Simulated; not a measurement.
# Rh4Pb2Hf2S8, PBE: a self-consistent calculation at fixed positions

Program: an electronic-structure code (development build), plane waves with its own PAW datasets. The cell is a known structure type with other elements put in, then strained and with its atoms displaced. It was generated, and needn't be a real material.

## Input

Lengths are in Å, energies in eV and positions fractional. Keys for the starting density, mixing and convergence are left out.

```yaml
crystal:
  lattice:
    - [0.007637, 7.449283, -0.000911]
    - [6.979764, -3.71746, -0.007852]
    - [2.005771, 0.002757, -5.75286]
  atoms:
    - { symbol: Rh, position: [0.662411, 0.526795, 0.782094] }
    - { symbol: Rh, position: [0.121238, 0.514375, 0.722869] }
    - { symbol: Rh, position: [0.381866, 0.478667, 0.271387] }
    - { symbol: Rh, position: [0.90038, 0.516672, 0.250095] }
    - { symbol: Pb, position: [0.631928, 0.991316, 0.728948] }
    - { symbol: Pb, position: [0.386197, 0.994802, 0.218293] }
    - { symbol: Hf, position: [0.115712, 0.001427, 0.768695] }
    - { symbol: Hf, position: [0.893323, 0.993795, 0.261597] }
    - { symbol: S, position: [0.18463, 0.193582, 0.018931] }
    - { symbol: S, position: [0.02559, 0.839272, 0.511173] }
    - { symbol: S, position: [0.771152, 0.820768, 0.983144] }
    - { symbol: S, position: [0.938874, 0.171368, 0.523032] }
    - { symbol: S, position: [0.495836, 0.214246, 0.518848] }
    - { symbol: S, position: [0.233118, 0.753638, 0.998602] }
    - { symbol: S, position: [0.532994, 0.767161, 0.488685] }
    - { symbol: S, position: [0.763878, 0.201157, 0.047367] }
kpoints:
  mp_grid: { grid: [3, 3, 3], shift: [0.0, 0.0, 0.0] }
magnetization:
  spin_polarized: false
scf:
  occupations: { method: tetrahedron }
  lower_state_search: "off"
hamiltonian:
  pseudopotentials: { kind: paw }
  xc: pbe
basis:
  ecutwfc: 420
```

## Result

- Free energy: -88077.8071 eV per cell, -5504.8629 eV per atom (its zero depends on the PAW datasets)
- Valence electrons: 196
- k-points at the start of the run: 14
- Spin: not polarised

Electrons near each atom are the smooth valence density's integral over a sphere (radii in Å: Rh 1.40, Pb 1.40, Hf 1.40, S 1.32). The spheres may overlap, only waves up to 11 Å⁻¹ are summed, and the values aren't ionic charges.

| Atom | Electrons |
|---|---|
| Rh 1 | 15.78 |
| Rh 2 | 15.77 |
| Rh 3 | 15.78 |
| Rh 4 | 15.84 |
| Pb 5 | 12.58 |
| Pb 6 | 12.18 |
| Hf 7 | 24.44 |
| Hf 8 | 24.88 |
| S 9 | 5.73 |
| S 10 | 5.86 |
| S 11 | 5.71 |
| S 12 | 5.84 |
| S 13 | 5.37 |
| S 14 | 5.46 |
| S 15 | 5.46 |
| S 16 | 5.48 |

Long-wave Fourier components of the smooth valence density, as its integral over the cell times exp(-iG·r), in electrons:

| h k l | d, Å | Re | Im |
|---|---|---|---|
| 0 1 0 | 6.591 | 22.4 | 5.22 |
| 1 0 0 | 6.491 | 26.4 | 3.47 |
| 1 -1 0 | 6.480 | 21.2 | 0.22 |
| 0 0 1 | 5.750 | 0.05 | -0.57 |
| 0 1 1 | 5.283 | -2.28 | 1.26 |
| 1 0 1 | 4.701 | 11.8 | 0.69 |
| 1 -1 -1 | 4.696 | -12.9 | -5.81 |
| 1 0 -1 | 3.994 | -8.73 | -2.78 |
| 1 -1 1 | 3.992 | 13.8 | -8.38 |
| 1 1 0 | 3.788 | 14.8 | 2.06 |
| 1 -2 0 | 3.782 | 19.3 | 3.95 |
| 0 1 -1 | 3.761 | 5.60 | 0.07 |
| 2 -1 0 | 3.725 | 2.55 | 0.07 |
| 1 1 1 | 3.682 | 17.9 | -11.1 |

This state isn't known to be the ground state.
